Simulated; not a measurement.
# Pb2H2, a composed functional: a self-consistent calculation at fixed positions

Program: an electronic-structure code (development build), plane waves with its own PAW datasets. The cell is a known structure type with other elements put in, at an estimated volume, with no exact symmetry. It was generated, and needn't be a real material.

## Input

Lengths are in Å, energies in eV and positions fractional. Keys for the starting density, mixing and convergence are left out.

```yaml
crystal:
  lattice:
    - [4.65822001, 0.01437572, -0.11119014]
    - [-2.31666104, 3.82464025, 0.24414317]
    - [-0.15676874, 0.30696247, 6.62526076]
  atoms:
    - { symbol: Pb, position: [0.329496, 0.700384, 0.080096] }
    - { symbol: Pb, position: [0.692788, 0.330341, 0.926013] }
    - { symbol: H, position: [0.313963, 0.675053, 0.341647] }
    - { symbol: H, position: [0.659874, 0.327879, 0.670598] }
kpoints:
  mp_grid: { grid: [5, 5, 3], shift: [0.0, 0.0, 0.0] }
magnetization:
  spin_polarized: false
scf:
  occupations: { method: cold, width: 0.0739 }
  lower_state_search: "off"
hamiltonian:
  pseudopotentials: { kind: paw }
  xc: { exchange: slater, correlation: lyp }
basis:
  ecutwfc: 420
```

## Result

- Free energy: -23006.6144 eV per cell, -5751.6536 eV per atom (its zero depends on the PAW datasets)
- Energy extrapolated to zero smearing: -23006.6144 eV per cell
- Valence electrons: 30
- k-points at the start of the run: 38
- Spin: not polarised

Electrons near each atom are the smooth valence density's integral over a sphere (radii in Å: Pb 1.40, H 0.66). The spheres may overlap, only waves up to 11 Å⁻¹ are summed, and the values aren't ionic charges.

| Atom | Electrons |
|---|---|
| Pb 1 | 12.34 |
| Pb 2 | 12.36 |
| H 3 | 0.61 |
| H 4 | 0.63 |

Long-wave Fourier components of the smooth valence density, as its integral over the cell times exp(-iG·r), in electrons:

| h k l | d, Å | Re | Im |
|---|---|---|---|
| 0 0 1 | 6.596 | 20.3 | -0.38 |
| 1 0 0 | 3.992 | -8.68 | 0.49 |
| 1 -1 0 | 3.957 | -13.6 | -0.42 |
| 0 1 0 | 3.819 | -8.06 | 0.71 |
| 1 -1 -1 | 3.537 | -16.9 | -0.83 |
| 0 1 1 | 3.451 | 2.63 | -0.21 |
| 1 0 1 | 3.428 | -14.2 | 1.16 |
| 1 0 -1 | 3.402 | 2.25 | 0.12 |
| 0 0 2 | 3.298 | 8.76 | -0.31 |
| 1 -1 1 | 3.266 | -2.67 | 0.04 |
| 0 1 -1 | 3.176 | -13.0 | 0.93 |
| 1 -1 -2 | 2.654 | -11.7 | -0.63 |
| 0 1 2 | 2.623 | 6.07 | -0.85 |
| 1 0 2 | 2.554 | -10.9 | 1.33 |

This state isn't known to be the ground state.
